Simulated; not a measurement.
# Be8O8B4As4, r2SCAN: a self-consistent calculation at fixed positions

Program: an electronic-structure code (development build), plane waves with its own PAW datasets. The cell is a stack of two films. It was generated, and needn't be a real material.

## Input

Lengths are in Å, energies in eV and positions fractional. Keys for the starting density, mixing and convergence are left out.

```yaml
crystal:
  lattice:
    - [2.93809, 0.005466, -0.008292]
    - [-0.006977, -3.845505, -0.03619]
    - [-0.053692, 0.183593, 19.712513]
  atoms:
    - { symbol: Be, position: [0.030056, 0.282045, 0.079807] }
    - { symbol: Be, position: [0.526755, 0.28335, 0.198621] }
    - { symbol: Be, position: [0.019927, 0.27216, 0.316232] }
    - { symbol: Be, position: [0.51774, 0.282169, 0.436871] }
    - { symbol: Be, position: [0.526079, 0.791064, 0.040247] }
    - { symbol: Be, position: [0.032798, 0.776599, 0.159063] }
    - { symbol: Be, position: [0.532782, 0.789782, 0.27713] }
    - { symbol: Be, position: [0.015267, 0.777613, 0.398914] }
    - { symbol: O, position: [0.02411, 0.66123, 0.080119] }
    - { symbol: O, position: [0.537668, 0.655346, 0.196862] }
    - { symbol: O, position: [0.030642, 0.663913, 0.31905] }
    - { symbol: O, position: [0.518787, 0.656557, 0.4379] }
    - { symbol: O, position: [0.514847, 0.149139, 0.042188] }
    - { symbol: O, position: [0.028307, 0.160792, 0.157355] }
    - { symbol: O, position: [0.522078, 0.158973, 0.27739] }
    - { symbol: O, position: [0.026161, 0.154277, 0.397215] }
    - { symbol: B, position: [0.672903, 0.136732, 0.592155] }
    - { symbol: B, position: [0.156795, 0.636522, 0.710475] }
    - { symbol: B, position: [0.664704, 0.144219, 0.827881] }
    - { symbol: B, position: [0.16103, 0.649714, 0.945394] }
    - { symbol: As, position: [0.164139, 0.141586, 0.533556] }
    - { symbol: As, position: [0.668141, 0.635218, 0.650466] }
    - { symbol: As, position: [0.159974, 0.134345, 0.767829] }
    - { symbol: As, position: [0.670969, 0.635943, 0.886821] }
kpoints:
  mp_grid: { grid: [6, 5, 1], shift: [0.5, 0.0, 0.5] }
magnetization:
  spin_polarized: false
scf:
  occupations: { method: fermi_dirac }
  lower_state_search: "off"
hamiltonian:
  pseudopotentials: { kind: paw }
  xc: r2scan
basis:
  ecutwfc: 500
```

## Result

- Free energy: -25391.7972 eV per cell, -1057.9915 eV per atom (its zero depends on the PAW datasets)
- Energy extrapolated to zero smearing: -25391.7376 eV per cell
- Valence electrons: 136
- k-points at the start of the run: 15
- Spin: not polarised

Electrons near each atom are the smooth valence density's integral over a sphere (radii in Å: Be 1.31, O 0.95, B 1.15, As 1.40). The spheres may overlap, only waves up to 11 Å⁻¹ are summed, and the values aren't ionic charges.

| Atom | Electrons |
|---|---|
| Be 1 | 5.00 |
| Be 2 | 4.95 |
| Be 3 | 4.59 |
| Be 4 | 4.25 |
| Be 5 | 4.42 |
| Be 6 | 4.89 |
| Be 7 | 4.86 |
| Be 8 | 4.94 |
| O 9 | 6.01 |
| O 10 | 6.04 |
| O 11 | 5.99 |
| O 12 | 5.91 |
| O 13 | 5.93 |
| O 14 | 6.02 |
| O 15 | 6.05 |
| O 16 | 6.02 |
| B 17 | 3.25 |
| B 18 | 3.22 |
| B 19 | 3.18 |
| B 20 | 3.00 |
| As 21 | 14.67 |
| As 22 | 14.75 |
| As 23 | 14.78 |
| As 24 | 14.79 |

Long-wave Fourier components of the smooth valence density, as its integral over the cell times exp(-iG·r), in electrons:

| h k l | d, Å | Re | Im |
|---|---|---|---|
| 0 0 1 | 19.710 | -6.13 | 4.87 |
| 0 0 2 | 9.855 | -6.94 | -2.84 |
| 0 0 3 | 6.570 | -6.15 | -1.50 |
| 0 0 4 | 4.927 | -6.99 | -4.42 |
| 0 0 5 | 3.942 | -6.55 | -3.63 |
| 0 1 0 | 3.845 | 0.26 | 0.02 |
| 0 1 -1 | 3.787 | -4.55 | 10.4 |
| 0 1 1 | 3.761 | -8.26 | 6.51 |
| 0 1 -2 | 3.605 | 3.74 | 1.24 |
| 0 1 2 | 3.559 | -2.23 | -2.84 |
| 0 1 -3 | 3.346 | 0.16 | 22.7 |
| 0 1 3 | 3.292 | -20.2 | 3.26 |
| 0 0 6 | 3.285 | -5.85 | -7.82 |
| 0 1 -4 | 3.059 | 41.8 | -5.45 |

This state isn't known to be the ground state.
